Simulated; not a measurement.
# Li6P2O8, PBE: a self-consistent calculation at fixed positions

Program: an electronic-structure code (development build), plane waves with its own PAW datasets. The cell is a slab in vacuum. It was generated, and needn't be a real material.

## Input

Lengths are in Å, energies in eV and positions fractional. Keys for the starting density, mixing and convergence are left out.

```yaml
crystal:
  lattice:
    - [5.322636, 0.0, 0.0]
    - [-0.000972, 4.931258, 0.0]
    - [0.0, 0.0, 22.01436649]
  atoms:
    - { symbol: Li, position: [0.320676, 0.986064, 0.59826599] }
    - { symbol: Li, position: [0.670727, 0.491766, 0.5980253] }
    - { symbol: Li, position: [0.326358, 0.982634, 0.45750553] }
    - { symbol: Li, position: [0.673875, 0.483522, 0.45732326] }
    - { symbol: Li, position: [0.847311, 0.986065, 0.38695829] }
    - { symbol: Li, position: [0.168678, 0.479781, 0.52703504] }
    - { symbol: P, position: [0.826584, 0.007285, 0.52779986] }
    - { symbol: P, position: [0.178079, 0.502385, 0.3861115] }
    - { symbol: O, position: [0.683993, 0.905534, 0.5877818] }
    - { symbol: O, position: [0.30754, 0.405244, 0.6138885] }
    - { symbol: O, position: [0.685088, 0.886739, 0.47019173] }
    - { symbol: O, position: [0.316199, 0.394115, 0.44584576] }
    - { symbol: O, position: [0.113785, 0.903191, 0.52759841] }
    - { symbol: O, position: [0.891838, 0.396332, 0.38864577] }
    - { symbol: O, position: [0.179006, 0.815216, 0.38714666] }
    - { symbol: O, position: [0.815872, 0.32515, 0.52807108] }
kpoints:
  mp_grid: { grid: [4, 4, 1], shift: [0.0, 0.0, 0.0] }
magnetization:
  spin_polarized: false
scf:
  occupations: { method: fermi_dirac }
  lower_state_search: "off"
hamiltonian:
  pseudopotentials: { kind: paw }
  xc: pbe
efield:
  axis: 3
  dipole_correction: true
basis:
  ecutwfc: 420
```

## Result

- Free energy: -7290.1561 eV per cell, -455.6348 eV per atom (its zero depends on the PAW datasets)
- Energy extrapolated to zero smearing: -7289.9698 eV per cell
- Valence electrons: 76
- k-points at the start of the run: 10
- Spin: not polarised

Electrons near each atom are the smooth valence density's integral over a sphere (radii in Å: Li 1.40, P 1.39, O 0.95). The spheres may overlap, only waves up to 11 Å⁻¹ are summed, and the values aren't ionic charges.

| Atom | Electrons |
|---|---|
| Li 1 | 3.08 |
| Li 2 | 3.16 |
| Li 3 | 3.56 |
| Li 4 | 3.65 |
| Li 5 | 3.01 |
| Li 6 | 3.18 |
| P 7 | 8.74 |
| P 8 | 7.62 |
| O 9 | 5.80 |
| O 10 | 5.40 |
| O 11 | 5.86 |
| O 12 | 5.82 |
| O 13 | 5.83 |
| O 14 | 5.77 |
| O 15 | 5.85 |
| O 16 | 5.89 |

Long-wave Fourier components of the smooth valence density, as the integral over the cell of the density times exp(-iG·r), in electrons:

| h k l | d, Å | Re | Im |
|---|---|---|---|
| 0 0 1 | 22.014 | -66.1 | -3.59 |
| 0 0 2 | 11.007 | 41.3 | 4.65 |
| 0 0 3 | 7.338 | -12.7 | -2.51 |
| 0 0 4 | 5.504 | -8.02 | -1.27 |
| 1 0 0 | 5.323 | 5.65 | -0.53 |
| 1 0 1 | 5.174 | -6.73 | -7.46 |
| 1 0 -1 | 5.174 | -2.54 | 5.69 |
| 0 1 0 | 4.931 | -0.47 | -0.02 |
| 0 1 1 | 4.812 | 0.70 | 2.53 |
| 0 1 -1 | 4.812 | -2.44 | -2.50 |
| 1 0 2 | 4.792 | 6.08 | 12.9 |
| 1 0 -2 | 4.792 | -1.54 | -4.63 |
| 0 1 2 | 4.500 | 1.88 | -4.47 |
| 0 1 -2 | 4.500 | 5.99 | 4.39 |

This state isn't known to be the ground state.
